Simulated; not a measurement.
# CsP3Zn4, a composed functional: a self-consistent calculation at fixed positions

Program: an electronic-structure code (development build), plane waves with its own PAW datasets. The cell is a known structure type with other elements put in, at an estimated volume, with no exact symmetry. It was generated, and needn't be a real material.

## Input

Lengths are in Å, energies in eV and positions fractional. Keys for the starting density, mixing and convergence are left out.

```yaml
crystal:
  lattice:
    - [3.95380134, -0.01075331, -0.0890739]
    - [-0.01075331, 3.86298431, 0.01696016]
    - [-0.22528683, 0.04289621, 10.36972766]
  atoms:
    - { symbol: Cs, position: [0.996772, 0.998918, 0.494844] }
    - { symbol: P, position: [0.496299, 0.483522, 0.279113] }
    - { symbol: P, position: [0.465404, 0.490649, 0.731054] }
    - { symbol: P, position: [0.014355, 0.008728, 0.999349] }
    - { symbol: Zn, position: [0.974075, 0.50528, 0.151789] }
    - { symbol: Zn, position: [0.490664, 0.005263, 0.15418] }
    - { symbol: Zn, position: [0.981298, 0.503911, 0.839345] }
    - { symbol: Zn, position: [0.491849, 0.011118, 0.834567] }
kpoints:
  mp_grid: { grid: [5, 5, 2], shift: [0.5, 0.5, 0.0] }
magnetization:
  spin_polarized: false
scf:
  occupations: { method: fermi_dirac }
  lower_state_search: "off"
hamiltonian:
  pseudopotentials: { kind: paw }
  xc:
    exchange: { pbe: { weight: 1.0, kappa: 0.964, mu: 0.1597 } }
    correlation: { pbe: { weight: 1.0, beta: 0.0567 } }
basis:
  ecutwfc: 420
```

## Result

- Free energy: -21042.5692 eV per cell, -2630.3212 eV per atom (its zero depends on the PAW datasets)
- Energy extrapolated to zero smearing: -21042.5662 eV per cell
- Valence electrons: 72
- k-points at the start of the run: 26
- Spin: not polarised

Electrons near each atom are the smooth valence density's integral over a sphere (radii in Å: Cs 1.40, P 1.39, Zn 1.40). The spheres may overlap, only waves up to 11 Å⁻¹ are summed, and the values aren't ionic charges.

| Atom | Electrons |
|---|---|
| Cs 1 | 6.70 |
| P 2 | 4.68 |
| P 3 | 4.92 |
| P 4 | 4.73 |
| Zn 5 | 11.49 |
| Zn 6 | 11.56 |
| Zn 7 | 11.60 |
| Zn 8 | 11.67 |

Long-wave Fourier components of the smooth valence density, as its integral over the cell times exp(-iG·r), in electrons:

| h k l | d, Å | Re | Im |
|---|---|---|---|
| 0 0 1 | 10.362 | 20.4 | 0.57 |
| 0 0 2 | 5.181 | -14.1 | -0.21 |
| 1 0 0 | 3.951 | 1.48 | 0.76 |
| 0 1 0 | 3.863 | 1.53 | -1.01 |
| 1 0 -1 | 3.747 | -1.37 | 0.78 |
| 1 0 1 | 3.639 | 0.25 | 0.53 |
| 0 1 1 | 3.629 | -0.90 | -0.43 |
| 0 1 -1 | 3.610 | -1.40 | -0.18 |
| 0 0 3 | 3.454 | -34.8 | -3.89 |
| 1 0 -2 | 3.211 | 9.97 | -0.33 |
| 0 1 2 | 3.109 | 8.56 | 0.26 |
| 0 1 -2 | 3.084 | 7.64 | 0.61 |
| 1 0 2 | 3.077 | 9.60 | 0.02 |
| 1 -1 0 | 2.769 | -24.8 | -4.34 |

This state isn't known to be the ground state.
